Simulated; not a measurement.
# La2Co2AlAs, PBE: a self-consistent calculation at fixed positions

Program: an electronic-structure code (development build), plane waves with its own PAW datasets. The cell is a known structure type with other elements put in, then strained and with its atoms displaced. It was generated, and needn't be a real material.

## Input

Lengths are in Å, energies in eV and positions fractional. Keys for the starting density, mixing and convergence are left out.

```yaml
crystal:
  lattice:
    - [-2.260175, 3.233452, 4.74666]
    - [4.358654, -0.067677, -0.028889]
    - [2.161248, 3.167639, -4.747914]
  atoms:
    - { symbol: La, position: [0.199319, 0.653717, 0.831502] }
    - { symbol: La, position: [0.800019, 0.22456, 0.159342] }
    - { symbol: Co, position: [0.285693, 0.026645, 0.292246] }
    - { symbol: Co, position: [0.724862, 0.108321, 0.694101] }
    - { symbol: Al, position: [0.47188, 0.503537, 0.492462] }
    - { symbol: As, position: [0.999905, 0.974966, 0.00274] }
kpoints:
  mp_grid: { grid: [4, 5, 4], shift: [0.0, 0.0, 0.0] }
magnetization:
  spin_polarized: false
scf:
  occupations: { method: fermi_dirac }
  lower_state_search: "off"
hamiltonian:
  pseudopotentials: { kind: paw }
  xc: pbe
basis:
  ecutwfc: 420
```

## Result

- Free energy: -28145.1995 eV per cell, -4690.8666 eV per atom (its zero depends on the PAW datasets)
- Energy extrapolated to zero smearing: -28145.1176 eV per cell
- Valence electrons: 74
- k-points at the start of the run: 42
- Spin: not polarised

Electrons near each atom are the smooth valence density's integral over a sphere (radii in Å: La 1.40, Co 1.39, Al 1.40, As 1.40). The spheres may overlap, only waves up to 11 Å⁻¹ are summed, and the values aren't ionic charges.

| Atom | Electrons |
|---|---|
| La 1 | 8.29 |
| La 2 | 8.37 |
| Co 3 | 17.53 |
| Co 4 | 17.20 |
| Al 5 | 2.09 |
| As 6 | 15.90 |

Long-wave Fourier components of the smooth valence density, as its integral over the cell times exp(-iG·r), in electrons:

| h k l | d, Å | Re | Im |
|---|---|---|---|
| 0 0 1 | 5.303 | 9.75 | -0.50 |
| 1 0 0 | 5.299 | 10.2 | -0.12 |
| 1 0 -1 | 4.732 | 34.8 | -1.59 |
| 1 -1 -1 | 3.978 | 30.5 | 10.7 |
| 0 1 0 | 3.938 | 33.0 | -10.5 |
| 1 -1 0 | 3.654 | -8.88 | -2.18 |
| 0 1 1 | 3.550 | 1.71 | -1.88 |
| 1 0 1 | 3.199 | -3.12 | 0.05 |
| 2 -1 -1 | 2.908 | 6.57 | -5.43 |
| 0 1 -1 | 2.877 | 3.39 | 9.44 |
| 1 -1 -2 | 2.856 | 8.75 | -3.52 |
| 1 0 -2 | 2.830 | -7.64 | 1.87 |
| 2 0 -1 | 2.829 | 0.95 | 0.44 |
| 1 1 0 | 2.825 | 17.1 | 3.09 |

This state isn't known to be the ground state.
